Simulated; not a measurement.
# CaTl3, PBEsol: a self-consistent calculation at fixed positions

Program: an electronic-structure code (development build), plane waves with its own PAW datasets. The cell is a known structure type with other elements put in, at an estimated volume. It was generated, and needn't be a real material.

## Input

Lengths are in Å, energies in eV and positions fractional. Keys for the starting density, mixing and convergence are left out.

```yaml
crystal:
  lattice:
    - [4.84117, 0.0, 0.0]
    - [0.0, 4.84117, 0.0]
    - [0.0, 0.0, 4.84117]
  atoms:
    - { symbol: Ca, position: [0.0, 0.0, 0.0] }
    - { symbol: Tl, position: [0.0, 0.5, 0.5] }
    - { symbol: Tl, position: [0.5, 0.0, 0.5] }
    - { symbol: Tl, position: [0.5, 0.5, 0.0] }
kpoints:
  mp_grid: { grid: [4, 4, 4], shift: [0.0, 0.0, 0.0] }
magnetization:
  spin_polarized: false
scf:
  occupations: { method: fermi_dirac, width: 0.1096 }
  lower_state_search: "off"
hamiltonian:
  pseudopotentials: { kind: paw }
  xc: pbesol
basis:
  ecutwfc: 420
```

## Result

- Free energy: -35681.9940 eV per cell, -8920.4985 eV per atom (its zero depends on the PAW datasets)
- Energy extrapolated to zero smearing: -35681.9441 eV per cell
- Valence electrons: 49
- k-points at the start of the run: 10
- Spin: not polarised

Electrons near each atom are the smooth valence density's integral over a sphere (radii in Å: Ca 1.40, Tl 1.40). The spheres may overlap, only waves up to 11 Å⁻¹ are summed, and the values aren't ionic charges.

| Atom | Electrons |
|---|---|
| Ca 1 | 8.39 |
| Tl 2 | 11.28 |
| Tl 3 | 11.28 |
| Tl 4 | 11.28 |

Long-wave Fourier components of the smooth valence density, as its integral over the cell times exp(-iG·r), in electrons:

| h k l | d, Å | Re | Im |
|---|---|---|---|
| 0 0 1 | 4.841 | -2.38 | 0.00 |
| 0 1 0 | 4.841 | -2.38 | 0.00 |
| 1 0 0 | 4.841 | -2.38 | 0.00 |
| 0 1 1 | 3.423 | -1.76 | 0.00 |
| 0 1 -1 | 3.423 | -1.76 | 0.00 |
| 1 0 1 | 3.423 | -1.76 | 0.00 |
| 1 0 -1 | 3.423 | -1.76 | 0.00 |
| 1 1 0 | 3.423 | -1.76 | 0.00 |
| 1 -1 0 | 3.423 | -1.76 | 0.00 |
| 1 1 1 | 2.795 | 24.3 | 0.00 |
| 1 1 -1 | 2.795 | 24.3 | 0.00 |
| 1 -1 1 | 2.795 | 24.3 | 0.00 |
| 1 -1 -1 | 2.795 | 24.3 | 0.00 |
| 0 0 2 | 2.421 | 20.2 | 0.00 |

This state isn't known to be the ground state.
